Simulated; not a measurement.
# Cd2In4S8, PBE: a self-consistent calculation at fixed positions

Program: an electronic-structure code (development build), plane waves with its own PAW datasets. The cell is a slab in vacuum. It was generated, and needn't be a real material.

## Input

Lengths are in Å, energies in eV and positions fractional. Keys for the starting density, mixing and convergence are left out.

```yaml
crystal:
  lattice:
    - [7.437185, 0.0, 0.0]
    - [0.08512, -7.607885, 0.0]
    - [0.0, 0.0, 14.957374]
  atoms:
    - { symbol: Cd, position: [0.189333, 0.804222, 0.145198] }
    - { symbol: Cd, position: [0.711889, 0.820617, 0.319523] }
    - { symbol: In, position: [0.984728, 0.343532, 0.233007] }
    - { symbol: In, position: [0.453214, 0.302817, 0.237033] }
    - { symbol: In, position: [0.688874, 0.082884, 0.053627] }
    - { symbol: In, position: [0.698198, 0.572015, 0.060625] }
    - { symbol: S, position: [0.477998, 0.289586, 0.050964] }
    - { symbol: S, position: [0.446536, 0.800623, 0.052031] }
    - { symbol: S, position: [0.670838, 0.54533, 0.212575] }
    - { symbol: S, position: [0.189876, 0.566156, 0.233474] }
    - { symbol: S, position: [0.911165, 0.344452, 0.068864] }
    - { symbol: S, position: [0.873425, 0.798252, 0.034793] }
    - { symbol: S, position: [0.729512, 0.108005, 0.220387] }
    - { symbol: S, position: [0.20096, 0.091965, 0.243143] }
kpoints:
  mp_grid: { grid: [3, 3, 1], shift: [0.5, 0.5, 0.0] }
magnetization:
  spin_polarized: false
scf:
  occupations: { method: fermi_dirac }
  lower_state_search: "off"
hamiltonian:
  pseudopotentials: { kind: paw }
  xc: pbe
basis:
  ecutwfc: 420
```

## Result

- Free energy: -46117.2225 eV per cell, -3294.0873 eV per atom (its zero depends on the PAW datasets)
- Energy extrapolated to zero smearing: -46117.1306 eV per cell
- Valence electrons: 140
- k-points at the start of the run: 5
- Spin: not polarised

Electrons near each atom are the smooth valence density's integral over a sphere (radii in Å: Cd 1.40, In 1.40, S 1.32). The spheres may overlap, only waves up to 11 Å⁻¹ are summed, and the values aren't ionic charges.

| Atom | Electrons |
|---|---|
| Cd 1 | 18.89 |
| Cd 2 | 18.54 |
| In 3 | 11.58 |
| In 4 | 11.42 |
| In 5 | 11.62 |
| In 6 | 11.91 |
| S 7 | 5.39 |
| S 8 | 5.32 |
| S 9 | 5.44 |
| S 10 | 5.51 |
| S 11 | 5.42 |
| S 12 | 5.41 |
| S 13 | 5.35 |
| S 14 | 5.31 |

Long-wave Fourier components of the smooth valence density, as its integral over the cell times exp(-iG·r), in electrons:

| h k l | d, Å | Re | Im |
|---|---|---|---|
| 0 0 1 | 14.957 | 55.2 | -97.5 |
| 0 1 0 | 7.608 | 1.12 | 10.8 |
| 0 0 2 | 7.479 | -25.2 | -42.0 |
| 1 0 0 | 7.437 | -6.73 | 23.9 |
| 0 1 1 | 6.781 | 2.84 | 2.22 |
| 0 1 -1 | 6.781 | -7.40 | 1.04 |
| 1 0 1 | 6.659 | 5.22 | 7.89 |
| 1 0 -1 | 6.659 | -12.2 | 5.85 |
| 1 1 0 | 5.348 | -3.60 | 4.33 |
| 0 1 2 | 5.333 | 2.63 | 12.4 |
| 0 1 -2 | 5.333 | 5.12 | 1.93 |
| 1 -1 0 | 5.288 | -1.99 | -2.41 |
| 1 0 2 | 5.273 | -18.2 | 10.3 |
| 1 0 -2 | 5.273 | 4.14 | 16.7 |

This state isn't known to be the ground state.
